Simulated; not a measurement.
# CdCrF6, a composed functional: a self-consistent calculation at fixed positions

Program: an electronic-structure code (development build), plane waves with its own PAW datasets. The cell is strained, with displaced atoms. It was generated, and needn't be a real material.

## Input

Lengths are in Å, energies in eV and positions fractional. Keys for the starting density, mixing and convergence are left out.

```yaml
crystal:
  lattice:
    - [2.510574, 4.348378, -0.002004]
    - [-2.513018, 4.349789, -0.00478]
    - [0.003348, -2.902964, 4.582794]
  atoms:
    - { symbol: Cd, position: [0.466178, 0.507426, 0.512821] }
    - { symbol: Cr, position: [0.041206, 0.023456, 0.010224] }
    - { symbol: F, position: [0.188451, 0.596041, 0.728708] }
    - { symbol: F, position: [0.898733, 0.242671, 0.762706] }
    - { symbol: F, position: [0.656426, 0.910293, 0.759998] }
    - { symbol: F, position: [0.76623, 0.387575, 0.217548] }
    - { symbol: F, position: [0.03586, 0.769619, 0.202154] }
    - { symbol: F, position: [0.383476, 0.064628, 0.206317] }
kpoints:
  mp_grid: { grid: [4, 4, 4], shift: [0.5, 0.5, 0.5] }
magnetization:
  spin_polarized: false
scf:
  occupations: { method: fermi_dirac }
  lower_state_search: "off"
hamiltonian:
  pseudopotentials: { kind: paw }
  xc: { exchange: r2scan, correlation: pbe }
basis:
  ecutwfc: 500
```

## Result

- Free energy: -16509.4573 eV per cell, -2063.6822 eV per atom (its zero depends on the PAW datasets)
- Energy extrapolated to zero smearing: -16509.3257 eV per cell
- Valence electrons: 76
- k-points at the start of the run: 32
- Spin: not polarised

Electrons near each atom are the smooth valence density's integral over a sphere (radii in Å: Cd 1.40, Cr 1.40, F 0.96). The spheres may overlap, only waves up to 11 Å⁻¹ are summed, and the values aren't ionic charges.

| Atom | Electrons |
|---|---|
| Cd 1 | 18.77 |
| Cr 2 | 15.22 |
| F 3 | 6.78 |
| F 4 | 6.79 |
| F 5 | 6.74 |
| F 6 | 6.72 |
| F 7 | 6.71 |
| F 8 | 6.86 |

Long-wave Fourier components of the smooth valence density, as its integral over the cell times exp(-iG·r), in electrons:

| h k l | d, Å | Re | Im |
|---|---|---|---|
| 0 0 1 | 4.580 | -0.25 | 1.28 |
| 1 1 -1 | 4.148 | -0.60 | -7.88 |
| 1 0 0 | 4.147 | 1.01 | -2.22 |
| 0 1 0 | 4.146 | -3.11 | -0.41 |
| 0 1 -1 | 3.679 | 27.8 | 0.27 |
| 1 0 -1 | 3.675 | 27.0 | 1.76 |
| 1 1 0 | 3.672 | 23.5 | 1.00 |
| 1 1 -2 | 2.698 | 18.4 | -0.02 |
| 1 0 1 | 2.696 | 18.9 | 1.34 |
| 0 1 1 | 2.694 | 21.3 | -4.64 |
| 1 -1 0 | 2.512 | 6.41 | 1.13 |
| 1 2 -1 | 2.512 | 3.99 | -1.69 |
| 2 1 -1 | 2.510 | 3.79 | 1.68 |
| 0 1 -2 | 2.325 | -6.34 | -1.67 |

This state isn't known to be the ground state.
